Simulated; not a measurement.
# Zn2CoS2, a composed functional: a self-consistent calculation at fixed positions

Program: an electronic-structure code (development build), plane waves with its own PAW datasets. The cell is a known structure type with other elements put in, then strained and with its atoms displaced. It was generated, and needn't be a real material.

## Input

Lengths are in Å, energies in eV and positions fractional. Keys for the starting density, mixing and convergence are left out.

```yaml
crystal:
  lattice:
    - [0.008115, 0.000655, 2.973276]
    - [3.887915, -2.942256, 1.496582]
    - [3.86839, 2.927156, -1.475402]
  atoms:
    - { symbol: Zn, position: [0.533659, 0.673582, 0.672642], spin: 0.0 }
    - { symbol: Zn, position: [0.49143, 0.31123, 0.316173], spin: 0.0 }
    - { symbol: Co, position: [8.9e-05, 0.999778, 0.98256], spin: 3.0 }
    - { symbol: S, position: [0.711304, 0.77835, 0.213033], spin: 0.0 }
    - { symbol: S, position: [0.30989, 0.193114, 0.786462], spin: 0.0 }
kpoints:
  mp_grid: { grid: [4, 2, 2], shift: [0, 0, 0] }
magnetization:
  spin_polarized: true
scf:
  occupations: { method: gaussian, width: 0.2815 }
hamiltonian:
  pseudopotentials: { kind: paw }
  xc:
    exchange: pbe
    correlation: pbe
    exx: { coeff: 0.22, omega: 0.112 }
basis:
  ecutwfc: 420
```

## Result

The hybrid ran on the mesh above. Its free energy and density were then corrected to a 7×4×4 mesh, by adding the change that a PBE run showed between the two meshes.

- Free energy: -13564.4751 eV per cell, -2712.8950 eV per atom (its zero depends on the PAW datasets)
- Valence electrons: 53
- k-points at the start of the run: 12
- Spin: collinear
- Total spin moment of the cell: about 0.1 μB

Electrons near each atom are the smooth valence density's integral over a sphere (radii in Å: Zn 1.40, Co 1.39, S 1.32). The spheres may overlap, only waves up to 11 Å⁻¹ are summed, and the values aren't ionic charges. The spin moments are the program's own, from other spheres that don't overlap.

| Atom | Electrons | Spin moment, μB |
|---|---|---|
| Zn 1 | 11.08 | 0.01 |
| Zn 2 | 11.08 | 0.01 |
| Co 3 | 18.88 | 0.03 |
| S 4 | 6.04 | 0.00 |
| S 5 | 6.43 | 0.00 |

Long-wave Fourier components of the smooth valence density, as its integral over the cell times exp(-iG·r), in electrons:

| h k l | d, Å | Re | Im |
|---|---|---|---|
| 0 1 0 | 4.689 | 8.70 | -0.18 |
| 0 0 1 | 4.672 | 7.95 | 1.32 |
| 0 1 1 | 3.878 | 9.35 | 1.24 |
| 0 1 -1 | 2.935 | 24.7 | -1.56 |
| 1 1 0 | 2.781 | 12.4 | -0.25 |
| 1 0 -1 | 2.771 | 16.4 | -2.05 |
| 1 0 0 | 2.653 | -4.74 | 1.30 |
| 1 1 -1 | 2.652 | -4.28 | -0.29 |
| 0 2 1 | 2.369 | 25.8 | 3.22 |
| 0 1 2 | 2.363 | 25.4 | 4.14 |
| 0 2 0 | 2.345 | -0.97 | -1.35 |
| 0 0 2 | 2.336 | -0.97 | 1.76 |
| 1 2 0 | 2.196 | 20.2 | 0.13 |
| 1 1 1 | 2.193 | 19.8 | 1.17 |

This state isn't known to be the ground state.
